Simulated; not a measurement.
# Ca2F10RbTa3Al, r2SCAN: a self-consistent calculation at fixed positions

Program: an electronic-structure code (development build), plane waves with its own PAW datasets. The cell is a crystal's, with a point defect. It was generated, and needn't be a real material.

## Input

Lengths are in Å, energies in eV and positions fractional. Keys for the starting density, mixing and convergence are left out.

```yaml
crystal:
  lattice:
    - [4.021127, 0.006056, 0.004109]
    - [0.006056, 4.278018, -0.036539]
    - [0.016026, -0.142506, 15.299357]
  atoms:
    - { symbol: Ca, position: [0.49689, 0.496906, 0.144] }
    - { symbol: Ca, position: [0.50474, 0.498492, 0.85381] }
    - { symbol: F, position: [0.001298, 0.993442, 0.405786] }
    - { symbol: F, position: [0.993996, 0.001534, 0.592878] }
    - { symbol: F, position: [0.016681, 0.507756, 0.263954] }
    - { symbol: F, position: [0.50055, 0.004546, 0.265954] }
    - { symbol: F, position: [0.013636, 0.498728, 0.737611] }
    - { symbol: F, position: [0.485663, 0.000363, 0.735487] }
    - { symbol: F, position: [0.001808, 0.499522, 0.000504] }
    - { symbol: F, position: [0.490519, 0.011749, 0.004047] }
    - { symbol: F, position: [0.005988, 0.992909, 0.121554] }
    - { symbol: F, position: [0.995668, 0.00367, 0.879849] }
    - { symbol: Rb, position: [0.500634, 0.497713, 0.499559] }
    - { symbol: Ta, position: [0.993575, 0.002935, 0.00293] }
    - { symbol: Ta, position: [0.999652, 0.013727, 0.282932] }
    - { symbol: Ta, position: [0.008881, 0.005711, 0.715929] }
    - { symbol: Al, position: [0.718531, 0.467262, 0.678681] }
kpoints:
  mp_grid: { grid: [5, 4, 2], shift: [0.0, 0.0, 0.0] }
magnetization:
  spin_polarized: false
scf:
  occupations: { method: cold, width: 0.1148 }
  lower_state_search: "off"
hamiltonian:
  pseudopotentials: { kind: paw }
  xc: r2scan
total_charge: -1
basis:
  ecutwfc: 500
```

## Result

- Free energy: -45375.9412 eV per cell, -2669.1730 eV per atom (its zero depends on the PAW datasets)
- Energy extrapolated to zero smearing: -45375.9446 eV per cell
- Valence electrons: 142
- k-points at the start of the run: 22
- Spin: not polarised

Electrons near each atom are the smooth valence density's integral over a sphere (radii in Å: Ca 1.40, F 0.96, Rb 1.40, Ta 1.40, Al 1.40). The spheres may overlap, only waves up to 11 Å⁻¹ are summed, and the values aren't ionic charges.

| Atom | Electrons |
|---|---|
| Ca 1 | 8.45 |
| Ca 2 | 8.54 |
| F 3 | 6.80 |
| F 4 | 6.81 |
| F 5 | 6.77 |
| F 6 | 6.82 |
| F 7 | 6.99 |
| F 8 | 6.86 |
| F 9 | 6.78 |
| F 10 | 6.85 |
| F 11 | 6.86 |
| F 12 | 6.82 |
| Rb 13 | 7.51 |
| Ta 14 | 12.28 |
| Ta 15 | 11.72 |
| Ta 16 | 12.05 |
| Al 17 | 4.54 |

Long-wave Fourier components of the smooth valence density, as its integral over the cell times exp(-iG·r), in electrons:

| h k l | d, Å | Re | Im |
|---|---|---|---|
| 0 0 1 | 15.298 | 19.2 | 2.12 |
| 0 0 2 | 7.649 | -14.9 | -2.68 |
| 0 0 3 | 5.099 | 16.7 | -1.59 |
| 0 1 0 | 4.277 | 30.1 | -1.94 |
| 0 1 -1 | 4.139 | 0.82 | 1.23 |
| 0 1 1 | 4.101 | 1.57 | -1.96 |
| 1 0 0 | 4.021 | 30.8 | -0.63 |
| 1 0 1 | 3.891 | 0.02 | -0.99 |
| 1 0 -1 | 3.887 | 1.85 | -0.08 |
| 0 0 4 | 3.824 | 26.9 | -0.53 |
| 0 1 -2 | 3.762 | -2.69 | 0.33 |
| 0 1 2 | 3.705 | -2.63 | 0.62 |
| 1 0 2 | 3.562 | -2.89 | 1.30 |
| 1 0 -2 | 3.556 | -3.13 | 1.20 |

This state isn't known to be the ground state.
